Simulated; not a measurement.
# Fe2AgAu, r2SCAN: a self-consistent calculation at fixed positions

Program: an electronic-structure code (development build), plane waves with its own PAW datasets. The cell is disordered. It was generated, and needn't be a real material.

## Input

Lengths are in Å, energies in eV and positions fractional. Keys for the starting density, mixing and convergence are left out.

```yaml
crystal:
  lattice:
    - [3.939575, -0.613779, 0.037917]
    - [-0.074701, 4.685275, 0.033556]
    - [-0.300128, 0.963227, 3.302992]
  atoms:
    - { symbol: Fe, position: [0.289458, 0.458461, 0.022929] }
    - { symbol: Fe, position: [0.863158, 0.161042, 0.478241] }
    - { symbol: Ag, position: [0.291741, 0.909284, 0.259507] }
    - { symbol: Au, position: [0.772816, 0.617176, 0.617232] }
kpoints:
  mp_grid: { grid: [5, 4, 6], shift: [0.0, 0.5, 0.0] }
magnetization:
  spin_polarized: false
scf:
  occupations: { method: fermi_dirac, width: 0.0255 }
  lower_state_search: "off"
hamiltonian:
  pseudopotentials: { kind: paw }
  xc: r2scan
basis:
  ecutwfc: 500
```

## Result

- Free energy: -29732.7820 eV per cell, -7433.1955 eV per atom (its zero depends on the PAW datasets)
- Energy extrapolated to zero smearing: -29732.7715 eV per cell
- Valence electrons: 70
- k-points at the start of the run: 60
- Spin: not polarised

Electrons near each atom are the smooth valence density's integral over a sphere (radii in Å: Fe 1.40, Ag 1.40, Au 1.40). The spheres may overlap, only waves up to 11 Å⁻¹ are summed, and the values aren't ionic charges.

| Atom | Electrons |
|---|---|
| Fe 1 | 15.84 |
| Fe 2 | 15.74 |
| Ag 3 | 18.48 |
| Au 4 | 18.27 |

Long-wave Fourier components of the smooth valence density, as its integral over the cell times exp(-iG·r), in electrons:

| h k l | d, Å | Re | Im |
|---|---|---|---|
| 0 1 0 | 4.443 | -3.97 | 3.47 |
| 1 0 0 | 3.918 | 3.49 | -3.04 |
| 0 0 1 | 3.299 | -10.2 | -8.34 |
| 1 -1 0 | 3.171 | -0.58 | 2.56 |
| 0 1 1 | 3.081 | -11.5 | -15.6 |
| 1 1 0 | 2.751 | 5.79 | -8.91 |
| 1 -1 -1 | 2.649 | 3.57 | -6.05 |
| 1 0 -1 | 2.623 | 7.82 | -28.1 |
| 1 0 1 | 2.435 | -26.4 | -20.2 |
| 0 1 -1 | 2.359 | -9.89 | 13.3 |
| 1 1 1 | 2.245 | -9.08 | 6.65 |
| 0 2 0 | 2.222 | 8.69 | -3.26 |
| 0 2 1 | 2.131 | 23.7 | 13.7 |
| 1 -2 0 | 2.062 | -30.1 | -3.70 |

This state isn't known to be the ground state.
